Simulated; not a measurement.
# Bi2HoCsO4, PBE: a self-consistent calculation at fixed positions

Program: an electronic-structure code (development build), plane waves with its own PAW datasets. The cell is a known structure type with other elements put in, then strained and with its atoms displaced. It was generated, and needn't be a real material.

## Input

Lengths are in Å, energies in eV and positions fractional. Keys for the starting density, mixing and convergence are left out.

```yaml
crystal:
  lattice:
    - [4.002332, 0.000884, 0.017613]
    - [0.000884, 4.03338, 0.03689]
    - [0.042752, 0.089543, 9.559617]
  atoms:
    - { symbol: Bi, position: [0.49962, 0.496153, 0.735388] }
    - { symbol: Bi, position: [0.501929, 0.492767, 0.264442] }
    - { symbol: Ho, position: [0.001838, 0.002171, 0.996202] }
    - { symbol: Cs, position: [0.994863, 0.99816, 0.498055] }
    - { symbol: O, position: [0.494759, 0.001796, 0.855086] }
    - { symbol: O, position: [0.998692, 0.504152, 0.850753] }
    - { symbol: O, position: [0.495705, 0.001708, 0.143755] }
    - { symbol: O, position: [0.995144, 0.498694, 0.1465] }
kpoints:
  mp_grid: { grid: [5, 5, 2], shift: [0.5, 0.0, 0.5] }
magnetization:
  spin_polarized: false
scf:
  occupations: { method: fermi_dirac }
  lower_state_search: "off"
hamiltonian:
  pseudopotentials: { kind: paw }
  xc: pbe
basis:
  ecutwfc: 420
```

## Result

- Free energy: -44051.8015 eV per cell, -5506.4752 eV per atom (its zero depends on the PAW datasets)
- Energy extrapolated to zero smearing: -44051.4019 eV per cell
- Valence electrons: 84
- k-points at the start of the run: 25
- Spin: not polarised

Electrons near each atom are the smooth valence density's integral over a sphere (radii in Å: Bi 1.40, Ho 1.40, Cs 1.40, O 0.95). The spheres may overlap, only waves up to 11 Å⁻¹ are summed, and the values aren't ionic charges.

| Atom | Electrons |
|---|---|
| Bi 1 | 12.76 |
| Bi 2 | 12.75 |
| Ho 3 | 18.89 |
| Cs 4 | 6.74 |
| O 5 | 5.61 |
| O 6 | 5.61 |
| O 7 | 5.60 |
| O 8 | 5.60 |

Long-wave Fourier components of the smooth valence density, as its integral over the cell times exp(-iG·r), in electrons:

| h k l | d, Å | Re | Im |
|---|---|---|---|
| 0 0 1 | 9.558 | 23.7 | 0.46 |
| 0 0 2 | 4.779 | -5.01 | 0.85 |
| 0 1 0 | 4.033 | 0.53 | -0.89 |
| 1 0 0 | 4.002 | 0.47 | -0.05 |
| 0 1 1 | 3.740 | 13.0 | 0.07 |
| 1 0 1 | 3.703 | 13.2 | -0.05 |
| 0 1 -1 | 3.691 | 13.6 | -0.49 |
| 1 0 -1 | 3.680 | 12.7 | -0.72 |
| 0 0 3 | 3.186 | -1.96 | 0.58 |
| 0 1 2 | 3.111 | 33.3 | 1.17 |
| 1 0 2 | 3.082 | 32.5 | 0.62 |
| 1 0 -2 | 3.055 | 32.0 | -0.83 |
| 0 1 -2 | 3.054 | 33.0 | -0.40 |
| 1 1 0 | 2.841 | 13.1 | -0.03 |

This state isn't known to be the ground state.
